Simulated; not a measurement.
# O2NaTl, a composed functional: a self-consistent calculation at fixed positions

Program: an electronic-structure code (development build), plane waves with its own PAW datasets. The cell is a slab in vacuum. It was generated, and needn't be a real material.

## Input

Lengths are in Å, energies in eV and positions fractional. Keys for the starting density, mixing and convergence are left out.

```yaml
crystal:
  lattice:
    - [3.405338, 0.0, 0.0]
    - [1.673705, 2.927963, 0.0]
    - [0.0, 0.0, 17.552197]
  atoms:
    - { symbol: O, position: [0.182152, 0.192108, 0.039559] }
    - { symbol: O, position: [0.557907, 0.538397, 0.199182] }
    - { symbol: Na, position: [0.244847, 0.161425, 0.281732] }
    - { symbol: Tl, position: [0.865406, 0.921683, 0.123728] }
kpoints:
  mp_grid: { grid: [6, 6, 1], shift: [0.0, 0.5, 0.0] }
magnetization:
  spin_polarized: false
scf:
  occupations: { method: methfessel_paxton, width: 0.0456 }
  lower_state_search: "off"
hamiltonian:
  pseudopotentials: { kind: paw }
  xc: { exchange: r2scan, correlation: pbe }
basis:
  ecutwfc: 500
```

## Result

- Free energy: -14079.2931 eV per cell, -3519.8233 eV per atom (its zero depends on the PAW datasets)
- Energy extrapolated to zero smearing: -14079.2932 eV per cell
- Valence electrons: 34
- k-points at the start of the run: 18
- Spin: not polarised

Electrons near each atom are the smooth valence density's integral over a sphere (radii in Å: O 0.95, Na 1.40, Tl 1.40). The spheres may overlap, only waves up to 11 Å⁻¹ are summed, and the values aren't ionic charges.

| Atom | Electrons |
|---|---|
| O 1 | 5.38 |
| O 2 | 5.61 |
| Na 3 | 8.29 |
| Tl 4 | 11.14 |

Long-wave Fourier components of the smooth valence density, as its integral over the cell times exp(-iG·r), in electrons:

| h k l | d, Å | Re | Im |
|---|---|---|---|
| 0 0 1 | 17.552 | 15.1 | -24.6 |
| 0 0 2 | 8.776 | -7.17 | -14.9 |
| 0 0 3 | 5.851 | -3.39 | -1.45 |
| 0 0 4 | 4.388 | 0.60 | -4.83 |
| 0 0 5 | 3.510 | -5.20 | -3.03 |
| 1 0 0 | 2.956 | 2.30 | -3.93 |
| 1 1 0 | 2.931 | -3.31 | -2.79 |
| 0 1 0 | 2.928 | 6.58 | -5.41 |
| 0 0 6 | 2.925 | -1.05 | 4.34 |
| 1 0 1 | 2.915 | 1.15 | 1.73 |
| 1 0 -1 | 2.915 | 5.98 | 1.32 |
| 1 1 1 | 2.891 | -1.86 | 3.12 |
| 1 1 -1 | 2.891 | 2.58 | 0.01 |
| 0 1 1 | 2.888 | 0.37 | -3.99 |

This state isn't known to be the ground state.
